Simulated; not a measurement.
# IrRhI2C2, a composed functional: a self-consistent calculation at fixed positions

Program: an electronic-structure code (development build), plane waves with its own PAW datasets. The cell is a crystal's, with a point defect. It was generated, and needn't be a real material.

## Input

Lengths are in Å, energies in eV and positions fractional. Keys for the starting density, mixing and convergence are left out.

```yaml
crystal:
  lattice:
    - [3.893404, 0.028327, 0.028417]
    - [0.028327, 4.027593, -0.061947]
    - [0.059015, -0.128649, 7.796655]
  atoms:
    - { symbol: Ir, position: [0.25719, 0.249525, 0.161202] }
    - { symbol: Rh, position: [0.754934, 0.738063, 0.850765] }
    - { symbol: I, position: [0.248345, 0.231407, 0.660636] }
    - { symbol: I, position: [0.715018, 0.744474, 0.3362] }
    - { symbol: C, position: [0.779177, 0.233131, 0.005638] }
    - { symbol: C, position: [0.193053, 0.725396, 0.992306] }
kpoints:
  mp_grid: { grid: [5, 5, 3], shift: [0.5, 0.5, 0.5] }
magnetization:
  spin_polarized: false
scf:
  occupations: { method: fermi_dirac }
  lower_state_search: "off"
hamiltonian:
  pseudopotentials: { kind: paw }
  xc: { exchange: { b88: 0.74, slater: 0.26 }, correlation: pbesol }
total_charge: 1
basis:
  ecutwfc: 420
```

## Result

- Free energy: -33729.3175 eV per cell, -5621.5529 eV per atom (its zero depends on the PAW datasets)
- Energy extrapolated to zero smearing: -33729.2055 eV per cell
- Valence electrons: 75
- k-points at the start of the run: 38
- Spin: not polarised

Electrons near each atom are the smooth valence density's integral over a sphere (radii in Å: Ir 1.40, Rh 1.40, I 1.40, C 1.06). The spheres may overlap, only waves up to 11 Å⁻¹ are summed, and the values aren't ionic charges.

| Atom | Electrons |
|---|---|
| Ir 1 | 15.50 |
| Rh 2 | 15.92 |
| I 3 | 14.84 |
| I 4 | 14.84 |
| C 5 | 3.23 |
| C 6 | 3.26 |

Long-wave Fourier components of the smooth valence density, as its integral over the cell times exp(-iG·r), in electrons:

| h k l | d, Å | Re | Im |
|---|---|---|---|
| 0 0 1 | 7.793 | 8.57 | -0.61 |
| 0 1 0 | 4.026 | -0.06 | 0.51 |
| 0 0 2 | 3.897 | -14.3 | 1.03 |
| 1 0 0 | 3.893 | -1.18 | 0.35 |
| 0 1 -1 | 3.624 | -1.15 | 0.49 |
| 0 1 1 | 3.531 | -1.12 | 1.90 |
| 1 0 1 | 3.504 | 2.69 | 4.53 |
| 1 0 -1 | 3.462 | 2.26 | -1.43 |
| 0 1 -2 | 2.846 | 35.1 | 2.78 |
| 1 1 0 | 2.819 | -34.2 | -2.77 |
| 1 -1 0 | 2.778 | 33.7 | -0.61 |
| 1 0 2 | 2.775 | -31.8 | -0.27 |
| 0 1 2 | 2.756 | -34.5 | -1.37 |
| 1 0 -2 | 2.733 | 35.3 | 2.03 |

This state isn't known to be the ground state.
